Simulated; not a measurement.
# Rb2Si2H8, PBE: a self-consistent calculation at fixed positions

Program: an electronic-structure code (development build), plane waves with its own PAW datasets. The cell is a known structure type with other elements put in, then strained and with its atoms displaced. It was generated, and needn't be a real material.

## Input

Lengths are in Å, energies in eV and positions fractional. Keys for the starting density, mixing and convergence are left out.

```yaml
crystal:
  lattice:
    - [-0.005719, 5.373855, -0.034232]
    - [5.444678, -0.005719, 0.004479]
    - [2.715983, 2.710793, -3.961391]
  atoms:
    - { symbol: Rb, position: [0.237837, 0.217063, 0.539778] }
    - { symbol: Rb, position: [0.790112, 0.768327, 0.456295] }
    - { symbol: Si, position: [0.51296, 0.000476, 0.982304] }
    - { symbol: Si, position: [0.006842, 0.501444, 0.017871] }
    - { symbol: H, position: [0.447828, 0.232478, 0.842393] }
    - { symbol: H, position: [0.779884, 0.232239, 0.178369] }
    - { symbol: H, position: [0.701064, 0.961835, 0.830576] }
    - { symbol: H, position: [0.029948, 0.512502, 0.201098] }
    - { symbol: H, position: [0.560733, 0.059293, 0.153148] }
    - { symbol: H, position: [0.218778, 0.459314, 0.834321] }
    - { symbol: H, position: [0.298248, 0.7677, 0.191071] }
    - { symbol: H, position: [0.980204, 0.719559, 0.8203] }
kpoints:
  mp_grid: { grid: [4, 4, 5], shift: [0.5, 0.0, 0.0] }
magnetization:
  spin_polarized: false
scf:
  occupations: { method: fermi_dirac }
  lower_state_search: "off"
hamiltonian:
  pseudopotentials: { kind: paw }
  xc: pbe
basis:
  ecutwfc: 420
```

## Result

- Free energy: -7918.2737 eV per cell, -659.8561 eV per atom (its zero depends on the PAW datasets)
- Energy extrapolated to zero smearing: -7918.2302 eV per cell
- Valence electrons: 34
- k-points at the start of the run: 40
- Spin: not polarised

Electrons near each atom are the smooth valence density's integral over a sphere (radii in Å: Rb 1.40, Si 1.40, H 0.66). The spheres may overlap, only waves up to 11 Å⁻¹ are summed, and the values aren't ionic charges.

| Atom | Electrons |
|---|---|
| Rb 1 | 7.61 |
| Rb 2 | 7.62 |
| Si 3 | 5.46 |
| Si 4 | 5.29 |
| H 5 | 0.89 |
| H 6 | 0.80 |
| H 7 | 1.05 |
| H 8 | 1.01 |
| H 9 | 0.91 |
| H 10 | 0.94 |
| H 11 | 0.92 |
| H 12 | 0.92 |

Long-wave Fourier components of the smooth valence density, as its integral over the cell times exp(-iG·r), in electrons:

| h k l | d, Å | Re | Im |
|---|---|---|---|
| 0 1 0 | 4.485 | 2.04 | -0.10 |
| 0 1 1 | 4.478 | 1.28 | 0.23 |
| 1 0 1 | 4.469 | 1.11 | -0.51 |
| 1 0 0 | 4.415 | 1.83 | -0.13 |
| 0 0 1 | 3.946 | -3.86 | -0.23 |
| 1 -1 0 | 3.829 | 3.74 | -0.68 |
| 1 1 1 | 3.821 | 4.06 | 0.24 |
| 1 -1 1 | 2.763 | -9.68 | 3.75 |
| 1 1 2 | 2.756 | -10.4 | -2.27 |
| 1 1 0 | 2.734 | -9.70 | 3.28 |
| 1 -1 -1 | 2.733 | -10.1 | -1.26 |
| 0 2 1 | 2.722 | 8.02 | 0.65 |
| 2 0 1 | 2.687 | 8.55 | -1.46 |
| 1 0 2 | 2.375 | -2.01 | 0.16 |

This state isn't known to be the ground state.
